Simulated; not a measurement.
# Ca2Cl2F2, PBE: a self-consistent calculation at fixed positions

Program: an electronic-structure code (development build), plane waves with its own PAW datasets. The cell is strained, with displaced atoms. It was generated, and needn't be a real material.

## Input

Lengths are in Å, energies in eV and positions fractional. Keys for the starting density, mixing and convergence are left out.

```yaml
crystal:
  lattice:
    - [3.857442, 0.025503, 0.021981]
    - [0.025503, 3.916422, -0.026088]
    - [0.038486, -0.045678, 6.861399]
  atoms:
    - { symbol: Ca, position: [0.250263, 0.246868, 0.207145] }
    - { symbol: Ca, position: [0.75387, 0.753944, 0.818625] }
    - { symbol: Cl, position: [0.244463, 0.239897, 0.643655] }
    - { symbol: Cl, position: [0.782568, 0.758439, 0.353137] }
    - { symbol: F, position: [0.769284, 0.24035, 0.002237] }
    - { symbol: F, position: [0.248981, 0.735517, 0.011221] }
kpoints:
  mp_grid: { grid: [5, 5, 3], shift: [0.0, 0.0, 0.5] }
magnetization:
  spin_polarized: false
scf:
  occupations: { method: fermi_dirac }
  lower_state_search: "off"
hamiltonian:
  pseudopotentials: { kind: paw }
  xc: pbe
basis:
  ecutwfc: 420
```

## Result

- Free energy: -7422.7585 eV per cell, -1237.1264 eV per atom (its zero depends on the PAW datasets)
- Energy extrapolated to zero smearing: -7422.7585 eV per cell
- Valence electrons: 48
- k-points at the start of the run: 38
- Spin: not polarised

Electrons near each atom are the smooth valence density's integral over a sphere (radii in Å: Ca 1.40, Cl 1.28, F 0.96). The spheres may overlap, only waves up to 11 Å⁻¹ are summed, and the values aren't ionic charges.

| Atom | Electrons |
|---|---|
| Ca 1 | 8.42 |
| Ca 2 | 8.43 |
| Cl 3 | 6.26 |
| Cl 4 | 6.28 |
| F 5 | 6.74 |
| F 6 | 6.74 |

Long-wave Fourier components of the smooth valence density, as its integral over the cell times exp(-iG·r), in electrons:

| h k l | d, Å | Re | Im |
|---|---|---|---|
| 0 0 1 | 6.861 | 11.7 | -1.12 |
| 0 1 0 | 3.916 | 0.67 | -0.01 |
| 1 0 0 | 3.857 | 2.07 | -0.15 |
| 0 0 2 | 3.430 | 0.24 | 0.50 |
| 0 1 -1 | 3.421 | 4.22 | 0.90 |
| 0 1 1 | 3.381 | -4.97 | 1.06 |
| 1 0 1 | 3.379 | -5.12 | 0.59 |
| 1 0 -1 | 3.346 | 5.53 | 1.45 |
| 1 1 0 | 2.766 | -6.07 | 0.85 |
| 1 -1 0 | 2.730 | 6.05 | 0.74 |
| 0 1 -2 | 2.598 | 10.7 | 0.79 |
| 1 0 2 | 2.578 | -11.7 | 1.46 |
| 1 1 -1 | 2.567 | 9.44 | 0.17 |
| 1 1 1 | 2.564 | 10.4 | -0.15 |

This state isn't known to be the ground state.
